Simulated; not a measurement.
# N4Zn4O2, a composed functional: a self-consistent calculation at fixed positions

Program: an electronic-structure code (development build), plane waves with its own PAW datasets. The cell is a known structure type with other elements put in, at an estimated volume, with no exact symmetry. It was generated, and needn't be a real material.

## Input

Lengths are in Å, energies in eV and positions fractional. Keys for the starting density, mixing and convergence are left out.

```yaml
crystal:
  lattice:
    - [-2.72272177, 2.72385846, 3.36687461]
    - [2.75365967, -2.79992554, 3.45337667]
    - [2.75183345, 2.82903721, -3.42836656]
  atoms:
    - { symbol: "N", position: [0.339926, 0.835448, 0.163487] }
    - { symbol: "N", position: [0.894598, 0.708192, 0.551493] }
    - { symbol: "N", position: [0.680227, 0.144631, 0.843491] }
    - { symbol: "N", position: [0.156364, 0.350086, 0.507639] }
    - { symbol: Zn, position: [0.900104, 0.398044, 0.273944] }
    - { symbol: Zn, position: [0.407939, 0.136694, 0.504883] }
    - { symbol: Zn, position: [0.14941, 0.656841, 0.783755] }
    - { symbol: Zn, position: [0.614995, 0.868149, 0.492875] }
    - { symbol: O, position: [0.244962, 0.250994, 0.993351] }
    - { symbol: O, position: [0.757711, 0.763572, 0.000461] }
kpoints:
  mp_grid: { grid: [4, 4, 5], shift: [0.5, 0.5, 0.0] }
magnetization:
  spin_polarized: false
scf:
  occupations: { method: fermi_dirac }
  lower_state_search: "off"
hamiltonian:
  pseudopotentials: { kind: paw }
  xc: { exchange: r2scan, correlation: pbe }
basis:
  ecutwfc: 500
```

## Result

- Free energy: -15943.7373 eV per cell, -1594.3737 eV per atom (its zero depends on the PAW datasets)
- Energy extrapolated to zero smearing: -15943.5753 eV per cell
- Valence electrons: 80
- k-points at the start of the run: 40
- Spin: not polarised

Electrons near each atom are the smooth valence density's integral over a sphere (radii in Å: N 1.02, Zn 1.40, O 0.95). The spheres may overlap, only waves up to 11 Å⁻¹ are summed, and the values aren't ionic charges.

| Atom | Electrons |
|---|---|
| N 1 | 5.70 |
| N 2 | 5.51 |
| N 3 | 5.31 |
| N 4 | 5.47 |
| Zn 5 | 14.49 |
| Zn 6 | 13.84 |
| Zn 7 | 15.21 |
| Zn 8 | 14.39 |
| O 9 | 5.31 |
| O 10 | 5.31 |

Long-wave Fourier components of the smooth valence density, as its integral over the cell times exp(-iG·r), in electrons:

| h k l | d, Å | Re | Im |
|---|---|---|---|
| 0 1 -1 | 4.353 | 1.71 | 0.19 |
| 0 1 0 | 4.303 | 1.40 | 3.04 |
| 1 0 -1 | 4.264 | 1.12 | -1.83 |
| 1 0 0 | 4.259 | 0.20 | -1.71 |
| 0 0 1 | 3.930 | -11.6 | 1.31 |
| 1 -1 0 | 3.888 | -15.0 | 1.22 |
| 1 1 -1 | 3.409 | 40.4 | -4.55 |
| 1 -1 1 | 2.776 | 4.70 | 1.25 |
| 1 -1 -1 | 2.752 | 2.01 | -0.49 |
| 0 2 -1 | 2.592 | -24.5 | 1.93 |
| 1 1 -2 | 2.587 | -24.8 | 2.34 |
| 1 1 0 | 2.564 | -25.1 | 3.47 |
| 2 0 -1 | 2.536 | -30.8 | 3.19 |
| 0 1 -2 | 2.350 | 11.7 | 0.49 |

This state isn't known to be the ground state.
